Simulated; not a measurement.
# Pb2Li2, PBE: a self-consistent calculation at fixed positions

Program: an electronic-structure code (development build), plane waves with its own PAW datasets. The cell is a known structure type with other elements put in, at an estimated volume. It was generated, and needn't be a real material.

## Input

Lengths are in Å, energies in eV and positions fractional. Keys for the starting density, mixing and convergence are left out.

```yaml
crystal:
  lattice:
    - [0.0, 3.684562, 3.684562]
    - [3.684562, 0.0, 3.684562]
    - [3.684562, 3.684562, 0.0]
  atoms:
    - { symbol: Pb, position: [0.5, 0.5, 0.5] }
    - { symbol: Pb, position: [0.75, 0.75, 0.75] }
    - { symbol: Li, position: [0.0, 0.0, 0.0] }
    - { symbol: Li, position: [0.25, 0.25, 0.25] }
kpoints:
  mp_grid: { grid: [4, 4, 4], shift: [0.0, 0.0, 0.0] }
magnetization:
  spin_polarized: false
scf:
  occupations: { method: fermi_dirac, width: 0.032 }
  lower_state_search: "off"
hamiltonian:
  pseudopotentials: { kind: paw }
  xc: pbe
basis:
  ecutwfc: 420
```

## Result

- Free energy: -24223.0078 eV per cell, -6055.7520 eV per atom (its zero depends on the PAW datasets)
- Energy extrapolated to zero smearing: -24223.0058 eV per cell
- Valence electrons: 34
- k-points at the start of the run: 8
- Spin: not polarised

Electrons near each atom are the smooth valence density's integral over a sphere (radii in Å: Pb 1.40, Li 1.40). The spheres may overlap, only waves up to 11 Å⁻¹ are summed, and the values aren't ionic charges.

| Atom | Electrons |
|---|---|
| Pb 1 | 12.04 |
| Pb 2 | 12.04 |
| Li 3 | 2.43 |
| Li 4 | 2.43 |

Long-wave Fourier components of the smooth valence density, as its integral over the cell times exp(-iG·r), in electrons:

| h k l | d, Å | Re | Im |
|---|---|---|---|
| 0 0 1 | 4.255 | -7.82 | 7.82 |
| 0 1 0 | 4.255 | -7.82 | 7.82 |
| 1 0 0 | 4.255 | -7.82 | 7.82 |
| 1 1 1 | 4.255 | -7.82 | -7.82 |
| 0 1 -1 | 2.605 | 16.0 | 0.00 |
| 1 0 -1 | 2.605 | 16.0 | 0.00 |
| 1 1 2 | 2.605 | 16.0 | 0.00 |
| 1 2 1 | 2.605 | 16.0 | 0.00 |
| 1 -1 0 | 2.605 | 16.0 | 0.00 |
| 2 1 1 | 2.605 | 16.0 | 0.00 |
| 0 1 2 | 2.222 | -3.48 | -3.48 |
| 0 2 1 | 2.222 | -3.48 | -3.48 |
| 1 0 2 | 2.222 | -3.48 | -3.48 |
| 1 1 -1 | 2.222 | -3.48 | 3.48 |

This state isn't known to be the ground state.
